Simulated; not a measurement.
# Cs4Sb4Se4, PBEsol: a self-consistent calculation at fixed positions

Program: an electronic-structure code (development build), plane waves with its own PAW datasets. The cell is a known structure type with other elements put in, at an estimated volume. It was generated, and needn't be a real material.

## Input

Lengths are in Å, energies in eV and positions fractional. Keys for the starting density, mixing and convergence are left out.

```yaml
crystal:
  lattice:
    - [7.030748, 0.0, 0.0]
    - [0.0, 7.030748, 0.0]
    - [0.0, 0.0, 7.030748]
  atoms:
    - { symbol: Cs, position: [0.9871, 0.9871, 0.9871] }
    - { symbol: Cs, position: [0.5129, 0.0129, 0.4871] }
    - { symbol: Cs, position: [0.4871, 0.5129, 0.0129] }
    - { symbol: Cs, position: [0.0129, 0.4871, 0.5129] }
    - { symbol: Sb, position: [0.6278, 0.6278, 0.6278] }
    - { symbol: Sb, position: [0.8722, 0.3722, 0.1278] }
    - { symbol: Sb, position: [0.1278, 0.8722, 0.3722] }
    - { symbol: Sb, position: [0.3722, 0.1278, 0.8722] }
    - { symbol: Se, position: [0.3784, 0.3784, 0.3784] }
    - { symbol: Se, position: [0.1216, 0.6216, 0.8784] }
    - { symbol: Se, position: [0.8784, 0.1216, 0.6216] }
    - { symbol: Se, position: [0.6216, 0.8784, 0.1216] }
kpoints:
  mp_grid: { grid: [3, 3, 3], shift: [0.5, 0.5, 0.5] }
magnetization:
  spin_polarized: false
scf:
  occupations: { method: fermi_dirac }
  lower_state_search: "off"
hamiltonian:
  pseudopotentials: { kind: paw }
  xc: pbesol
basis:
  ecutwfc: 420
```

## Result

- Free energy: -69661.1070 eV per cell, -5805.0923 eV per atom (its zero depends on the PAW datasets)
- Energy extrapolated to zero smearing: -69660.9098 eV per cell
- Valence electrons: 160
- k-points at the start of the run: 4
- Spin: not polarised

Electrons near each atom are the smooth valence density's integral over a sphere (radii in Å: Cs 1.40, Sb 1.40, Se 1.40). The spheres may overlap, only waves up to 11 Å⁻¹ are summed, and the values aren't ionic charges.

| Atom | Electrons |
|---|---|
| Cs 1 | 6.88 |
| Cs 2 | 6.88 |
| Cs 3 | 6.88 |
| Cs 4 | 6.88 |
| Sb 5 | 12.98 |
| Sb 6 | 12.98 |
| Sb 7 | 12.98 |
| Sb 8 | 12.98 |
| Se 9 | 14.97 |
| Se 10 | 14.97 |
| Se 11 | 14.97 |
| Se 12 | 14.97 |

Long-wave Fourier components of the smooth valence density, as its integral over the cell times exp(-iG·r), in electrons:

| h k l | d, Å | Re | Im |
|---|---|---|---|
| 0 1 1 | 4.971 | 0.00 | 5.38 |
| 0 1 -1 | 4.971 | 0.00 | 5.38 |
| 1 0 1 | 4.971 | 0.00 | 5.38 |
| 1 0 -1 | 4.971 | 0.00 | -5.38 |
| 1 1 0 | 4.971 | 0.00 | 5.38 |
| 1 -1 0 | 4.971 | 0.00 | 5.38 |
| 1 1 1 | 4.059 | -14.9 | 0.78 |
| 1 1 -1 | 4.059 | -14.9 | -0.78 |
| 1 -1 1 | 4.059 | -14.9 | -0.78 |
| 1 -1 -1 | 4.059 | -14.9 | 0.78 |
| 0 0 2 | 3.515 | 16.0 | 0.00 |
| 0 2 0 | 3.515 | 16.0 | 0.00 |
| 2 0 0 | 3.515 | 16.0 | 0.00 |
| 0 1 2 | 3.144 | 0.00 | -4.89 |

This state isn't known to be the ground state.
